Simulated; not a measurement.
# Tl4O6, r2SCAN: a self-consistent calculation at fixed positions

Program: an electronic-structure code (development build), plane waves with its own PAW datasets. The cell is a known structure type with other elements put in, then strained and with its atoms displaced. It was generated, and needn't be a real material.

## Input

Lengths are in Å, energies in eV and positions fractional. Keys for the starting density, mixing and convergence are left out.

```yaml
crystal:
  lattice:
    - [5.490638, -0.009719, -0.130272]
    - [-0.009719, 5.548963, 0.031505]
    - [-0.130272, 0.031505, 5.491856]
  atoms:
    - { symbol: Tl, position: [0.459701, 0.500059, 0.47514] }
    - { symbol: Tl, position: [0.508384, 0.970025, 0.98103] }
    - { symbol: Tl, position: [0.00695, 0.002613, 0.487796] }
    - { symbol: Tl, position: [0.979133, 0.497227, 0.026081] }
    - { symbol: O, position: [0.258244, 0.769867, 0.74566] }
    - { symbol: O, position: [0.266945, 0.770575, 0.248471] }
    - { symbol: O, position: [0.743024, 0.236216, 0.762033] }
    - { symbol: O, position: [0.218795, 0.25006, 0.7542] }
    - { symbol: O, position: [0.760192, 0.246659, 0.284863] }
    - { symbol: O, position: [0.763608, 0.733583, 0.255011] }
kpoints:
  mp_grid: { grid: [4, 3, 4], shift: [0.0, 0.0, 0.0] }
magnetization:
  spin_polarized: false
scf:
  occupations: { method: methfessel_paxton, width: 0.0453 }
  lower_state_search: "off"
hamiltonian:
  pseudopotentials: { kind: paw }
  xc: r2scan
basis:
  ecutwfc: 500
```

## Result

- Free energy: -49233.9166 eV per cell, -4923.3917 eV per atom (its zero depends on the PAW datasets)
- Energy extrapolated to zero smearing: -49233.9165 eV per cell
- Valence electrons: 88
- k-points at the start of the run: 26
- Spin: not polarised

Electrons near each atom are the smooth valence density's integral over a sphere (radii in Å: Tl 1.40, O 0.95). The spheres may overlap, only waves up to 11 Å⁻¹ are summed, and the values aren't ionic charges.

| Atom | Electrons |
|---|---|
| Tl 1 | 11.08 |
| Tl 2 | 11.15 |
| Tl 3 | 11.17 |
| Tl 4 | 11.09 |
| O 5 | 5.55 |
| O 6 | 5.57 |
| O 7 | 5.47 |
| O 8 | 5.47 |
| O 9 | 5.53 |
| O 10 | 5.55 |

Long-wave Fourier components of the smooth valence density, as the integral over the cell of the density times exp(-iG·r), in electrons:

| h k l | d, Å | Re | Im |
|---|---|---|---|
| 0 1 0 | 5.549 | 1.27 | 1.47 |
| 0 0 1 | 5.487 | -0.97 | -2.70 |
| 1 0 0 | 5.486 | 1.04 | -1.03 |
| 1 0 -1 | 3.975 | -10.6 | 4.69 |
| 0 1 1 | 3.924 | 10.1 | 5.86 |
| 1 -1 0 | 3.907 | -10.6 | 3.21 |
| 1 1 0 | 3.895 | 10.2 | -3.48 |
| 0 1 -1 | 3.880 | -10.4 | -1.95 |
| 1 0 1 | 3.791 | 9.41 | 1.62 |
| 1 -1 -1 | 3.247 | -26.8 | 0.78 |
| 1 1 -1 | 3.215 | -29.4 | -2.18 |
| 1 1 1 | 3.138 | -28.9 | -4.34 |
| 1 -1 1 | 3.122 | -28.6 | -2.05 |
| 0 2 0 | 2.774 | -0.03 | 2.74 |

This state isn't known to be the ground state.
